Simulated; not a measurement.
# Sn2Ni2Co2, r2SCAN: a self-consistent calculation at fixed positions

Program: an electronic-structure code (development build), plane waves with its own PAW datasets. The cell matches entry 1524150 of the Crystallography Open Database, at 1.016 times its volume per atom.

## Input

Lengths are in Å, energies in eV and positions fractional. Keys for the starting density, mixing and convergence are left out.

```yaml
crystal:
  lattice:
    - [2.071242, 3.587491, 0.0]
    - [-2.071242, 3.587491, 0.0]
    - [0.0, 0.0, 5.236421]
  atoms:
    - { symbol: Sn, position: [0.3333, 0.3334, 0.25] }
    - { symbol: Sn, position: [0.6666, 0.6667, 0.75] }
    - { symbol: Ni, position: [0.3333, 0.3334, 0.75] }
    - { symbol: Ni, position: [0.6666, 0.6667, 0.25] }
    - { symbol: Co, position: [0.0, 0.0, 0.0] }
    - { symbol: Co, position: [0.0, 0.0, 0.5] }
kpoints:
  mp_grid: { grid: [5, 5, 4], shift: [0.0, 0.0, 0.5] }
magnetization:
  spin_polarized: false
scf:
  occupations: { method: fermi_dirac }
  lower_state_search: "off"
hamiltonian:
  pseudopotentials: { kind: paw }
  xc: r2scan
basis:
  ecutwfc: 500
```

## Result

- Free energy: -34030.1201 eV per cell, -5671.6867 eV per atom (its zero depends on the PAW datasets)
- Energy extrapolated to zero smearing: -34030.0365 eV per cell
- Valence electrons: 98
- k-points at the start of the run: 18
- Spin: not polarised

Electrons near each atom are the smooth valence density's integral over a sphere (radii in Å: Sn 1.40, Ni 1.38, Co 1.39). The spheres may overlap, only waves up to 11 Å⁻¹ are summed, and the values aren't ionic charges.

| Atom | Electrons |
|---|---|
| Sn 1 | 12.74 |
| Sn 2 | 12.74 |
| Ni 3 | 18.18 |
| Ni 4 | 18.18 |
| Co 5 | 16.87 |
| Co 6 | 16.87 |

Long-wave Fourier components of the smooth valence density, as its integral over the cell times exp(-iG·r), in electrons:

| h k l | d, Å | Re | Im |
|---|---|---|---|
| 0 1 0 | 3.587 | 3.33 | 0.01 |
| 1 0 0 | 3.587 | 3.33 | -0.01 |
| 1 1 0 | 3.587 | 3.35 | 0.00 |
| 0 1 1 | 2.960 | 9.58 | 0.00 |
| 0 1 -1 | 2.960 | -9.58 | 0.00 |
| 1 0 1 | 2.960 | 9.58 | 0.00 |
| 1 0 -1 | 2.960 | -9.58 | 0.00 |
| 1 1 1 | 2.960 | -9.58 | 0.00 |
| 1 1 -1 | 2.960 | 9.58 | 0.00 |
| 0 0 2 | 2.618 | -16.5 | 0.00 |
| 0 1 2 | 2.115 | 36.7 | -0.01 |
| 0 1 -2 | 2.115 | 36.7 | -0.01 |
| 1 0 2 | 2.115 | 36.7 | 0.01 |
| 1 0 -2 | 2.115 | 36.7 | 0.01 |

This state isn't known to be the ground state.
